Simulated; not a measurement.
# C2SSiH6F2, r2SCAN: a self-consistent calculation at fixed positions

Program: an electronic-structure code (development build), plane waves with its own PAW datasets. The system is an isolated atom, molecule or cluster in a periodic box.

## Input

Lengths are in Å, energies in eV and positions fractional. Keys for the starting density, mixing and convergence are left out.

```yaml
crystal:
  lattice:
    - [13.243635, 0.0, 0.0]
    - [0.0, 14.656276, 0.0]
    - [0.0, 0.0, 13.218712]
  atoms:
    - { symbol: C, position: [0.509318427, 0.388637136, 0.605741353] }
    - { symbol: S, position: [0.512723253, 0.389722113, 0.476044177] }
    - { symbol: C, position: [0.572172985, 0.503011762, 0.456537296] }
    - { symbol: Si, position: [0.480993285, 0.589733694, 0.485523953] }
    - { symbol: H, position: [0.529442405, 0.326680717, 0.637792042] }
    - { symbol: H, position: [0.572036451, 0.438793597, 0.635379703] }
    - { symbol: H, position: [0.434009133, 0.415191991, 0.634242498] }
    - { symbol: F, position: [0.602686372, 0.516715932, 0.362207958] }
    - { symbol: H, position: [0.638473684, 0.503924889, 0.5030663] }
    - { symbol: H, position: [0.486424071, 0.612473691, 0.594921852] }
    - { symbol: F, position: [0.361526316, 0.557622123, 0.461426849] }
    - { symbol: H, position: [0.498406236, 0.673319283, 0.429938724] }
kpoints:
  mp_grid: { grid: [1, 1, 1], shift: [0.0, 0.0, 0.0] }
magnetization:
  spin_polarized: false
scf:
  occupations: { method: gaussian, width: 0.0532 }
  lower_state_search: "off"
hamiltonian:
  pseudopotentials: { kind: paw }
  xc: r2scan
basis:
  ecutwfc: 500
```

## Result

- Free energy: -3763.1888 eV per cell, -313.5991 eV per atom (its zero depends on the PAW datasets)
- Energy extrapolated to zero smearing: -3763.1888 eV per cell
- Valence electrons: 38
- k-points at the start of the run: 1
- Spin: not polarised

Electrons near each atom are the smooth valence density's integral over a sphere (radii in Å: C 1.06, S 1.32, Si 1.40, H 0.66, F 0.96). The spheres may overlap, only waves up to 11 Å⁻¹ are summed, and the values aren't ionic charges.

| Atom | Electrons |
|---|---|
| C 1 | 4.55 |
| S 2 | 5.80 |
| C 3 | 4.92 |
| Si 4 | 4.88 |
| H 5 | 0.94 |
| H 6 | 0.78 |
| H 7 | 0.83 |
| F 8 | 6.90 |
| H 9 | 0.91 |
| H 10 | 0.74 |
| F 11 | 6.77 |
| H 12 | 0.76 |

Long-wave Fourier components of the smooth valence density, as its integral over the cell times exp(-iG·r), in electrons:

| h k l | d, Å | Re | Im |
|---|---|---|---|
| 0 1 0 | 14.656 | -32.3 | -1.16 |
| 1 0 0 | 13.244 | -32.0 | 1.55 |
| 0 0 1 | 13.219 | -31.9 | -4.61 |
| 1 1 0 | 9.826 | 29.0 | 0.35 |
| 1 -1 0 | 9.826 | 24.5 | -3.71 |
| 0 1 1 | 9.816 | 30.6 | 5.63 |
| 0 1 -1 | 9.816 | 23.6 | -4.60 |
| 1 0 1 | 9.356 | 28.9 | 2.87 |
| 1 0 -1 | 9.356 | 24.7 | -2.91 |
| 1 1 1 | 7.886 | -29.8 | -4.55 |
| 1 1 -1 | 7.886 | -19.4 | 2.27 |
| 1 -1 1 | 7.886 | -19.3 | -1.92 |
| 1 -1 -1 | 7.886 | -21.0 | 5.01 |
| 0 2 0 | 7.328 | 19.2 | 0.36 |

This state isn't known to be the ground state.
